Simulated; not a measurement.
# CH2, PBE: a self-consistent calculation at fixed positions

Program: an electronic-structure code (development build), plane waves with its own PAW datasets. The system is an isolated atom, molecule or cluster in a periodic box.

## Input

Lengths are in Å, energies in eV and positions fractional. Keys for the starting density, mixing and convergence are left out.

```yaml
crystal:
  lattice:
    - [9.369294, 0.0, 0.0]
    - [0.0, 10.207602, 0.0]
    - [0.0, 0.0, 9.493682]
  atoms:
    - { symbol: C, position: [0.542435057, 0.532888863, 0.483617841], spin: 2.0 }
    - { symbol: H, position: [0.543131288, 0.432355346, 0.467399787] }
    - { symbol: H, position: [0.456868712, 0.567644654, 0.532600213] }
kpoints:
  mp_grid: { grid: [1, 1, 1], shift: [0.0, 0.0, 0.0] }
magnetization:
  spin_polarized: true
scf:
  occupations: { method: gaussian, width: 0.0102 }
hamiltonian:
  pseudopotentials: { kind: paw }
  xc: pbe
basis:
  ecutwfc: 420
```

## Result

- Free energy: -278.3099 eV per cell, -92.7700 eV per atom (its zero depends on the PAW datasets)
- Energy extrapolated to zero smearing: -278.3099 eV per cell
- Valence electrons: 6
- k-points at the start of the run: 1
- Spin: collinear
- Total spin moment of the cell: about 2.0 μB

Electrons near each atom are the smooth valence density's integral over a sphere (radii in Å: C 1.06, H 0.66). The spheres may overlap, only waves up to 11 Å⁻¹ are summed, and the values aren't ionic charges. The spin moments are the program's own, from other spheres that don't overlap.

| Atom | Electrons | Spin moment, μB |
|---|---|---|
| C 1 | 3.93 | 0.29 |
| H 2 | 0.93 | 0.01 |
| H 3 | 0.99 | 0.01 |

Long-wave Fourier components of the smooth valence density, as its integral over the cell times exp(-iG·r), in electrons:

| h k l | d, Å | Re | Im |
|---|---|---|---|
| 0 1 0 | 10.208 | -5.48 | 0.82 |
| 0 0 1 | 9.494 | -5.60 | -0.41 |
| 1 0 0 | 9.369 | -5.46 | 1.05 |
| 0 1 1 | 6.952 | 5.07 | -0.38 |
| 0 1 -1 | 6.952 | 5.17 | -1.14 |
| 1 1 0 | 6.902 | 4.98 | -1.71 |
| 1 -1 0 | 6.902 | 5.01 | -0.23 |
| 1 0 1 | 6.669 | 5.27 | -0.60 |
| 1 0 -1 | 6.669 | 4.93 | -1.34 |
| 1 1 1 | 5.583 | -4.76 | 1.26 |
| 1 1 -1 | 5.583 | -4.56 | 1.92 |
| 1 -1 1 | 5.583 | -4.89 | -0.15 |
| 1 -1 -1 | 5.583 | -4.48 | 0.57 |
| 0 2 0 | 5.104 | 4.17 | -1.35 |

This state isn't known to be the ground state.
